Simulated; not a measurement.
# K2SbHgCl6, PBE: a self-consistent calculation at fixed positions

Program: an electronic-structure code (development build), plane waves with its own PAW datasets. The cell is a known structure type with other elements put in, at an estimated volume. It was generated, and needn't be a real material.

## Input

Lengths are in Å, energies in eV and positions fractional. Keys for the starting density, mixing and convergence are left out.

```yaml
crystal:
  lattice:
    - [0.0, 5.312611, 5.312611]
    - [5.312611, 0.0, 5.312611]
    - [5.312611, 5.312611, 0.0]
  atoms:
    - { symbol: K, position: [0.25, 0.25, 0.25] }
    - { symbol: K, position: [0.75, 0.75, 0.75] }
    - { symbol: Sb, position: [0.0, 0.0, 0.0] }
    - { symbol: Hg, position: [0.5, 0.5, 0.5] }
    - { symbol: Cl, position: [0.75373, 0.24627, 0.24627] }
    - { symbol: Cl, position: [0.24627, 0.75373, 0.24627] }
    - { symbol: Cl, position: [0.24627, 0.75373, 0.75373] }
    - { symbol: Cl, position: [0.75373, 0.24627, 0.75373] }
    - { symbol: Cl, position: [0.24627, 0.24627, 0.75373] }
    - { symbol: Cl, position: [0.75373, 0.75373, 0.24627] }
kpoints:
  mp_grid: { grid: [3, 3, 3], shift: [0.0, 0.0, 0.0] }
magnetization:
  spin_polarized: false
scf:
  occupations: { method: fermi_dirac }
  lower_state_search: "off"
hamiltonian:
  pseudopotentials: { kind: paw }
  xc: pbe
basis:
  ecutwfc: 420
```

## Result

- Free energy: -29861.8817 eV per cell, -2986.1882 eV per atom (its zero depends on the PAW datasets)
- Energy extrapolated to zero smearing: -29861.8417 eV per cell
- Valence electrons: 95
- k-points at the start of the run: 4
- Spin: not polarised

Electrons near each atom are the smooth valence density's integral over a sphere (radii in Å: K 1.40, Sb 1.40, Hg 1.40, Cl 1.28). The spheres may overlap, only waves up to 11 Å⁻¹ are summed, and the values aren't ionic charges.

| Atom | Electrons |
|---|---|
| K 1 | 7.76 |
| K 2 | 7.76 |
| Sb 3 | 12.92 |
| Hg 4 | 18.54 |
| Cl 5 | 6.21 |
| Cl 6 | 6.21 |
| Cl 7 | 6.21 |
| Cl 8 | 6.21 |
| Cl 9 | 6.21 |
| Cl 10 | 6.21 |

Long-wave Fourier components of the smooth valence density, as its integral over the cell times exp(-iG·r), in electrons:

| h k l | d, Å | Re | Im |
|---|---|---|---|
| 0 0 1 | 6.135 | -4.05 | 0.00 |
| 0 1 0 | 6.135 | -4.05 | 0.00 |
| 1 0 0 | 6.135 | -4.05 | 0.00 |
| 1 1 1 | 6.135 | -4.05 | 0.00 |
| 0 1 1 | 5.313 | 26.3 | 0.00 |
| 1 0 1 | 5.313 | 26.3 | 0.00 |
| 1 1 0 | 5.313 | 26.3 | 0.00 |
| 1 2 1 | 3.757 | 27.5 | 0.00 |
| 2 1 1 | 3.757 | 27.5 | 0.00 |
| 0 1 -1 | 3.757 | 27.5 | 0.00 |
| 1 0 -1 | 3.757 | 27.5 | 0.00 |
| 1 1 2 | 3.757 | 27.5 | 0.00 |
| 1 -1 0 | 3.757 | 27.5 | 0.00 |
| 0 1 2 | 3.204 | -4.12 | 0.00 |

This state isn't known to be the ground state.
